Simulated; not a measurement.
# Rh2As2, PBE +U: a self-consistent calculation at fixed positions

Program: an electronic-structure code (development build), plane waves with its own PAW datasets. The cell is a known structure type with other elements put in, at an estimated volume. It was generated, and needn't be a real material.

## Input

Lengths are in Å, energies in eV and positions fractional. Keys for the starting density, mixing and convergence are left out.

```yaml
crystal:
  lattice:
    - [5.38349131, 2.69174566, 2.69174566]
    - [2.69174566, 5.38349131, 2.69174566]
    - [2.69174566, 2.69174566, 5.38349131]
  atoms:
    - { symbol: Rh, position: [0.0, 0.0, 0.0], spin: 4.0 }
    - { symbol: Rh, position: [0.5, 0.5, 0.5], spin: 4.0 }
    - { symbol: As, position: [0.25, 0.25, 0.25] }
    - { symbol: As, position: [0.75, 0.75, 0.75] }
kpoints:
  mp_grid: { grid: [6, 6, 6], shift: [0.5, 0.5, 0.5] }
magnetization:
  spin_polarized: true
scf:
  occupations: { method: fermi_dirac }
hamiltonian:
  pseudopotentials: { kind: paw }
  xc: pbe
  hubbard:
    projectors: all-electron-ortho-atomic
    sites: [{ species: Rh, l: d, u_eff: 1.75 }]
basis:
  ecutwfc: 420
```

## Result

- Free energy: -22515.4851 eV per cell, -5628.8713 eV per atom (its zero depends on the PAW datasets)
- Energy extrapolated to zero smearing: -22515.4337 eV per cell
- Valence electrons: 64
- k-points at the start of the run: 28
- Spin: collinear, with every site's spin moment under 0.01 μB

Electrons near each atom are the smooth valence density's integral over a sphere (radii in Å: Rh 1.40, As 1.40). The spheres may overlap, only waves up to 11 Å⁻¹ are summed, and the values aren't ionic charges.

| Atom | Electrons |
|---|---|
| Rh 1 | 16.12 |
| Rh 2 | 16.12 |
| As 3 | 13.90 |
| As 4 | 13.90 |

Long-wave Fourier components of the smooth valence density, as the integral over the cell of the density times exp(-iG·r), in electrons:

| h k l | d, Å | Re | Im |
|---|---|---|---|
| 2 2 2 | 3.108 | 1.68 | 0.00 |
| 0 1 1 | 3.108 | 1.68 | 0.00 |
| 1 0 1 | 3.108 | 1.68 | 0.00 |
| 1 1 0 | 3.108 | 1.68 | 0.00 |
| 1 1 2 | 2.692 | 37.8 | 0.00 |
| 1 2 1 | 2.692 | 37.8 | 0.00 |
| 2 1 1 | 2.692 | 37.8 | 0.00 |
| 2 3 3 | 1.903 | 26.0 | 0.00 |
| 3 2 3 | 1.903 | 26.0 | 0.00 |
| 3 3 2 | 1.903 | 26.0 | 0.00 |
| 0 1 -1 | 1.903 | 26.0 | 0.00 |
| 1 0 -1 | 1.903 | 26.0 | 0.00 |
| 1 -1 0 | 1.903 | 26.0 | 0.00 |
| 3 3 4 | 1.623 | -2.19 | 0.00 |

This state isn't known to be the ground state.
